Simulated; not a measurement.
# Bi2F2O5SrHf, r2SCAN: a self-consistent calculation at fixed positions

Program: an electronic-structure code (development build), plane waves with its own PAW datasets. The cell is a stack of two films. It was generated, and needn't be a real material.

## Input

Lengths are in Å, energies in eV and positions fractional. Keys for the starting density, mixing and convergence are left out.

```yaml
crystal:
  lattice:
    - [3.979402, -0.000361, 0.000582]
    - [0.000361, -3.97917, -0.001185]
    - [0.001647, 0.00335, 11.249467]
  atoms:
    - { symbol: Bi, position: [0.526477, 0.367024, 0.47929] }
    - { symbol: Bi, position: [0.016829, 0.887935, 0.258455] }
    - { symbol: F, position: [0.529639, 0.366004, 0.190885] }
    - { symbol: F, position: [0.032019, 0.886088, 0.029827] }
    - { symbol: O, position: [0.02017, 0.388304, 0.374058] }
    - { symbol: O, position: [0.549424, 0.885893, 0.371888] }
    - { symbol: O, position: [0.670423, 0.599643, 0.849946] }
    - { symbol: O, position: [0.15453, 0.118726, 0.850795] }
    - { symbol: O, position: [0.665372, 0.12353, 0.654814] }
    - { symbol: Sr, position: [0.155659, 0.627911, 0.648939] }
    - { symbol: Hf, position: [0.666629, 0.130496, 0.851157] }
kpoints:
  mp_grid: { grid: [5, 5, 2], shift: [0.0, 0.0, 0.5] }
magnetization:
  spin_polarized: false
scf:
  occupations: { method: fermi_dirac }
  lower_state_search: "off"
hamiltonian:
  pseudopotentials: { kind: paw }
  xc: r2scan
basis:
  ecutwfc: 500
```

## Result

- Free energy: -48575.2655 eV per cell, -4415.9332 eV per atom (its zero depends on the PAW datasets)
- Energy extrapolated to zero smearing: -48575.2369 eV per cell
- Valence electrons: 110
- k-points at the start of the run: 25
- Spin: not polarised

Electrons near each atom are the smooth valence density's integral over a sphere (radii in Å: Bi 1.40, F 0.96, O 0.95, Sr 1.40, Hf 1.40). The spheres may overlap, only waves up to 11 Å⁻¹ are summed, and the values aren't ionic charges.

| Atom | Electrons |
|---|---|
| Bi 1 | 12.84 |
| Bi 2 | 12.43 |
| F 3 | 6.64 |
| F 4 | 6.63 |
| O 5 | 5.66 |
| O 6 | 5.67 |
| O 7 | 5.82 |
| O 8 | 5.79 |
| O 9 | 5.67 |
| Sr 10 | 8.11 |
| Hf 11 | 24.58 |

Long-wave Fourier components of the smooth valence density, as its integral over the cell times exp(-iG·r), in electrons:

| h k l | d, Å | Re | Im |
|---|---|---|---|
| 0 0 1 | 11.249 | -0.40 | 9.94 |
| 0 0 2 | 5.625 | -13.7 | 28.4 |
| 1 0 0 | 3.979 | -8.67 | 18.4 |
| 0 1 0 | 3.979 | 14.0 | -15.9 |
| 0 1 -1 | 3.752 | 3.79 | -6.87 |
| 1 0 1 | 3.752 | -6.46 | -3.32 |
| 1 0 -1 | 3.751 | 19.4 | 18.4 |
| 0 1 1 | 3.751 | 30.3 | 6.48 |
| 0 0 3 | 3.750 | -18.0 | 10.8 |
| 0 1 -2 | 3.249 | -21.8 | -12.5 |
| 1 0 2 | 3.249 | -20.4 | -12.7 |
| 1 0 -2 | 3.248 | 12.0 | 3.13 |
| 0 1 2 | 3.248 | 3.82 | 11.3 |
| 1 1 0 | 2.814 | 18.7 | 26.1 |

This state isn't known to be the ground state.
